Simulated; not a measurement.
# K4HgP2, r2SCAN: a self-consistent calculation at fixed positions

Program: an electronic-structure code (development build), plane waves with its own PAW datasets. The cell is strained, with displaced atoms. It was generated, and needn't be a real material.

## Input

Lengths are in Å, energies in eV and positions fractional. Keys for the starting density, mixing and convergence are left out.

```yaml
crystal:
  lattice:
    - [2.842538, 5.095326, -0.080034]
    - [-3.020202, 5.197901, -0.08448]
    - [0.066271, -3.581683, 9.306667]
  atoms:
    - { symbol: K, position: [0.409355, 0.361914, 0.14397] }
    - { symbol: K, position: [0.618613, 0.617647, 0.835183] }
    - { symbol: Hg, position: [0.0129, 0.995599, 0.018866] }
    - { symbol: P, position: [0.053284, 0.116607, 0.303344] }
    - { symbol: P, position: [0.89149, 0.90911, 0.709015] }
    - { symbol: K, position: [0.197941, 0.208728, 0.633298] }
    - { symbol: K, position: [0.798082, 0.768084, 0.373503] }
kpoints:
  mp_grid: { grid: [4, 4, 2], shift: [0.5, 0.0, 0.5] }
magnetization:
  spin_polarized: false
scf:
  occupations: { method: cold, width: 0.0899 }
  lower_state_search: "off"
hamiltonian:
  pseudopotentials: { kind: paw }
  xc: r2scan
basis:
  ecutwfc: 500
```

## Result

- Free energy: -21518.3020 eV per cell, -3074.0431 eV per atom (its zero depends on the PAW datasets)
- Energy extrapolated to zero smearing: -21518.3020 eV per cell
- Valence electrons: 66
- k-points at the start of the run: 16
- Spin: not polarised

Electrons near each atom are the smooth valence density's integral over a sphere (radii in Å: K 1.40, Hg 1.40, P 1.39). The spheres may overlap, only waves up to 11 Å⁻¹ are summed, and the values aren't ionic charges.

| Atom | Electrons |
|---|---|
| K 1 | 7.81 |
| K 2 | 7.81 |
| Hg 3 | 18.53 |
| P 4 | 4.20 |
| P 5 | 4.14 |
| K 6 | 7.84 |
| K 7 | 7.83 |

Long-wave Fourier components of the smooth valence density, as its integral over the cell times exp(-iG·r), in electrons:

| h k l | d, Å | Re | Im |
|---|---|---|---|
| 0 0 1 | 9.248 | 14.0 | -1.26 |
| 1 1 -1 | 5.086 | 15.5 | 3.15 |
| 0 1 0 | 5.067 | 15.7 | -0.45 |
| 1 0 0 | 4.924 | 16.3 | 0.77 |
| 0 1 -1 | 4.871 | 10.2 | 1.20 |
| 1 1 0 | 4.772 | 8.88 | -1.63 |
| 1 0 -1 | 4.741 | 6.36 | 0.41 |
| 0 0 2 | 4.624 | 4.01 | -3.90 |
| 1 1 -2 | 4.196 | 4.60 | 4.69 |
| 0 1 1 | 4.112 | 5.46 | -2.02 |
| 1 0 1 | 4.036 | 4.84 | -3.36 |
| 0 1 -2 | 3.814 | 31.4 | 4.48 |
| 1 0 -2 | 3.750 | 30.3 | -0.68 |
| 1 1 1 | 3.713 | 30.8 | -1.59 |

This state isn't known to be the ground state.
